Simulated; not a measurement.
# Au4P4Pb2, a composed functional: a self-consistent calculation at fixed positions

Program: an electronic-structure code (development build), plane waves with its own PAW datasets. The cell is a crystal's, with a point defect. It was generated, and needn't be a real material.

## Input

Lengths are in Å, energies in eV and positions fractional. Keys for the starting density, mixing and convergence are left out.

```yaml
crystal:
  lattice:
    - [3.266371, 0.005421, 0.017186]
    - [1.623662, -5.674415, 0.003443]
    - [-0.059574, -0.010162, -11.166291]
  atoms:
    - { symbol: Au, position: [0.26029, 0.536178, 0.759546] }
    - { symbol: Au, position: [0.756745, 0.439892, 0.249865] }
    - { symbol: Au, position: [0.008454, 0.995272, 0.978497] }
    - { symbol: P, position: [0.01279, 0.998337, 0.494223] }
    - { symbol: Pb, position: [0.473819, 0.037164, 0.757237] }
    - { symbol: Pb, position: [0.505557, 0.922423, 0.260327] }
    - { symbol: P, position: [0.160166, 0.575182, 0.973953] }
    - { symbol: P, position: [0.822977, 0.40202, 0.455868] }
    - { symbol: Au, position: [0.776284, 0.407285, 0.053472] }
    - { symbol: P, position: [0.170433, 0.606708, 0.552373] }
kpoints:
  mp_grid: { grid: [6, 3, 2], shift: [0.0, 0.5, 0.0] }
magnetization:
  spin_polarized: false
scf:
  occupations: { method: methfessel_paxton, width: 0.0303 }
  lower_state_search: "off"
hamiltonian:
  pseudopotentials: { kind: paw }
  xc: { exchange: r2scan, correlation: pbe }
basis:
  ecutwfc: 500
```

## Result

- Free energy: -79516.3943 eV per cell, -7951.6394 eV per atom (its zero depends on the PAW datasets)
- Energy extrapolated to zero smearing: -79516.3943 eV per cell
- Valence electrons: 124
- k-points at the start of the run: 20
- Spin: not polarised

Electrons near each atom are the smooth valence density's integral over a sphere (radii in Å: Au 1.40, P 1.39, Pb 1.40). The spheres may overlap, only waves up to 11 Å⁻¹ are summed, and the values aren't ionic charges.

| Atom | Electrons |
|---|---|
| Au 1 | 17.97 |
| Au 2 | 18.34 |
| Au 3 | 17.99 |
| P 4 | 4.42 |
| Pb 5 | 11.96 |
| Pb 6 | 11.93 |
| P 7 | 5.81 |
| P 8 | 4.89 |
| Au 9 | 18.88 |
| P 10 | 4.86 |

Long-wave Fourier components of the smooth valence density, as its integral over the cell times exp(-iG·r), in electrons:

| h k l | d, Å | Re | Im |
|---|---|---|---|
| 0 0 1 | 11.166 | 27.3 | -2.75 |
| 0 1 0 | 5.677 | -12.8 | -6.29 |
| 0 0 2 | 5.583 | -13.3 | -0.20 |
| 0 1 1 | 5.064 | -5.31 | -0.50 |
| 0 1 -1 | 5.057 | 7.11 | -12.6 |
| 0 1 2 | 3.984 | 6.73 | 6.40 |
| 0 1 -2 | 3.977 | 15.3 | -15.6 |
| 0 0 3 | 3.722 | 14.6 | -4.81 |
| 1 0 0 | 3.142 | 3.13 | 8.57 |
| 1 1 0 | 3.136 | 12.2 | -12.3 |
| 0 1 3 | 3.115 | 0.69 | 9.87 |
| 0 1 -3 | 3.110 | 12.6 | -13.7 |
| 1 0 -1 | 3.033 | -18.9 | 8.20 |
| 1 1 -1 | 3.027 | 45.1 | -6.34 |

This state isn't known to be the ground state.
